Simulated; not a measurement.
# K2CdSe2O6Tl2MnSnP4, PBE: a self-consistent calculation at fixed positions

Program: an electronic-structure code (development build), plane waves with its own PAW datasets. The cell is a stack of two films. It was generated, and needn't be a real material.

## Input

Lengths are in Å, energies in eV and positions fractional. Keys for the starting density, mixing and convergence are left out.

```yaml
crystal:
  lattice:
    - [5.954568, 0.012818, -0.144298]
    - [-2.243766, -6.448562, -0.016907]
    - [-0.250795, 0.113299, 10.329952]
  atoms:
    - { symbol: K, position: [0.67544, 0.397261, 0.194802] }
    - { symbol: K, position: [0.248219, 0.523626, 0.008957] }
    - { symbol: Cd, position: [0.962538, 0.964612, 0.106942] }
    - { symbol: Se, position: [0.434078, 0.900326, 0.27825] }
    - { symbol: Se, position: [0.082832, 0.182031, 0.397131] }
    - { symbol: O, position: [0.616078, 0.796776, 0.219056] }
    - { symbol: O, position: [0.422766, 0.862158, 0.433703] }
    - { symbol: O, position: [0.154195, 0.795526, 0.221326] }
    - { symbol: O, position: [0.910642, 0.299894, 0.449742] }
    - { symbol: O, position: [0.35638, 0.296249, 0.448877] }
    - { symbol: O, position: [0.084272, 0.211658, 0.24049] }
    - { symbol: Tl, position: [0.99704, 0.376534, 0.60321] }
    - { symbol: Tl, position: [0.785482, 0.578425, 0.835497] }
    - { symbol: Mn, position: [0.489136, 0.868763, 0.6039] }
    - { symbol: Sn, position: [0.293609, 0.082471, 0.843622] }
    - { symbol: P, position: [0.880815, 0.843311, 0.564141] }
    - { symbol: P, position: [0.462191, 0.262079, 0.633876] }
    - { symbol: P, position: [0.897266, 0.103645, 0.865323] }
    - { symbol: P, position: [0.296127, 0.686728, 0.797414] }
kpoints:
  mp_grid: { grid: [3, 3, 2], shift: [0.0, 0.0, 0.0] }
magnetization:
  spin_polarized: false
scf:
  occupations: { method: fermi_dirac }
  lower_state_search: "off"
hamiltonian:
  pseudopotentials: { kind: paw }
  xc: pbe
basis:
  ecutwfc: 420
```

## Result

- Free energy: -61490.0906 eV per cell, -3236.3206 eV per atom (its zero depends on the PAW datasets)
- Energy extrapolated to zero smearing: -61489.9433 eV per cell
- Valence electrons: 181
- k-points at the start of the run: 10
- Spin: not polarised

Electrons near each atom are the smooth valence density's integral over a sphere (radii in Å: K 1.40, Cd 1.40, Se 1.40, O 0.95, Tl 1.40, Mn 1.40, Sn 1.40, P 1.39). The spheres may overlap, only waves up to 11 Å⁻¹ are summed, and the values aren't ionic charges.

| Atom | Electrons |
|---|---|
| K 1 | 7.80 |
| K 2 | 8.00 |
| Cd 3 | 18.78 |
| Se 4 | 17.59 |
| Se 5 | 17.88 |
| O 6 | 5.83 |
| O 7 | 5.91 |
| O 8 | 5.80 |
| O 9 | 6.20 |
| O 10 | 5.84 |
| O 11 | 5.86 |
| Tl 12 | 12.15 |
| Tl 13 | 11.22 |
| Mn 14 | 14.63 |
| Sn 15 | 12.29 |
| P 16 | 4.07 |
| P 17 | 4.32 |
| P 18 | 4.27 |
| P 19 | 4.37 |

Long-wave Fourier components of the smooth valence density, as its integral over the cell times exp(-iG·r), in electrons:

| h k l | d, Å | Re | Im |
|---|---|---|---|
| 0 0 1 | 10.319 | -13.1 | -17.2 |
| 0 1 0 | 6.442 | 32.2 | -2.93 |
| 1 0 0 | 5.614 | 10.9 | -18.1 |
| 0 1 -1 | 5.520 | -3.53 | 36.8 |
| 0 1 1 | 5.411 | -1.03 | -5.81 |
| 1 -1 0 | 5.163 | 2.45 | 15.9 |
| 0 0 2 | 5.160 | -11.2 | -1.62 |
| 1 0 -1 | 5.045 | 15.6 | 13.3 |
| 1 0 1 | 4.825 | 6.97 | -0.98 |
| 1 -1 -1 | 4.676 | 7.95 | -12.8 |
| 1 -1 1 | 4.561 | 33.6 | -30.7 |
| 0 1 -2 | 4.071 | -26.2 | -11.0 |
| 0 1 2 | 3.984 | 9.59 | -17.2 |
| 1 0 -2 | 3.903 | -2.15 | 1.31 |

This state isn't known to be the ground state.
